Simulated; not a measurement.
# Fe2N4C2, PBE: a self-consistent calculation at fixed positions

Program: an electronic-structure code (development build), plane waves with its own PAW datasets. The cell is strained, with displaced atoms. It was generated, and needn't be a real material.

## Input

Lengths are in Å, energies in eV and positions fractional. Keys for the starting density, mixing and convergence are left out.

```yaml
crystal:
  lattice:
    - [1.488519, 2.827894, -0.027104]
    - [-1.646215, 2.91894, 0.018051]
    - [-0.129857, -0.01503, 9.092025]
  atoms:
    - { symbol: Fe, position: [0.025138, 0.032965, 0.501584] }
    - { symbol: Fe, position: [0.001474, 0.9694, 0.985083] }
    - { symbol: "N", position: [0.683554, 0.607674, 0.379729] }
    - { symbol: "N", position: [0.348883, 0.343904, 0.880442] }
    - { symbol: "N", position: [0.66064, 0.703671, 0.128926] }
    - { symbol: "N", position: [0.321299, 0.321458, 0.614145] }
    - { symbol: C, position: [0.679493, 0.644308, 0.251932] }
    - { symbol: C, position: [0.270002, 0.371874, 0.736762] }
kpoints:
  mp_grid: { grid: [7, 6, 2], shift: [0.5, 0.0, 0.5] }
magnetization:
  spin_polarized: false
scf:
  occupations: { method: fermi_dirac }
  lower_state_search: "off"
hamiltonian:
  pseudopotentials: { kind: paw }
  xc: pbe
basis:
  ecutwfc: 420
```

## Result

- Free energy: -10993.7188 eV per cell, -1374.2148 eV per atom (its zero depends on the PAW datasets)
- Energy extrapolated to zero smearing: -10993.6175 eV per cell
- Valence electrons: 60
- k-points at the start of the run: 42
- Spin: not polarised

Electrons near each atom are the smooth valence density's integral over a sphere (radii in Å: Fe 1.40, N 1.02, C 1.06). The spheres may overlap, only waves up to 11 Å⁻¹ are summed, and the values aren't ionic charges.

| Atom | Electrons |
|---|---|
| Fe 1 | 15.90 |
| Fe 2 | 15.71 |
| N 3 | 5.52 |
| N 4 | 5.20 |
| N 5 | 5.53 |
| N 6 | 5.58 |
| C 7 | 5.86 |
| C 8 | 5.34 |

Long-wave Fourier components of the smooth valence density, as the integral over the cell of the density times exp(-iG·r), in electrons:

| h k l | d, Å | Re | Im |
|---|---|---|---|
| 0 0 1 | 9.089 | -0.70 | 1.21 |
| 0 0 2 | 4.545 | 21.9 | 1.90 |
| 0 0 3 | 3.030 | -0.55 | 4.24 |
| 1 1 0 | 2.870 | 12.9 | -2.28 |
| 0 1 0 | 2.816 | 12.3 | -0.46 |
| 1 1 -1 | 2.740 | 11.3 | 5.88 |
| 1 1 1 | 2.733 | -10.4 | 7.45 |
| 0 1 1 | 2.708 | 10.9 | 6.58 |
| 1 0 0 | 2.685 | 14.1 | -1.75 |
| 0 1 -1 | 2.672 | -8.74 | 4.04 |
| 1 0 -1 | 2.594 | -11.0 | 0.10 |
| 1 0 1 | 2.556 | 10.0 | 3.32 |
| 1 1 -2 | 2.432 | 20.4 | -4.89 |
| 1 1 2 | 2.422 | 20.4 | 2.59 |

This state isn't known to be the ground state. Spin polarisation was switched off, and a magnetic state may lie much lower.
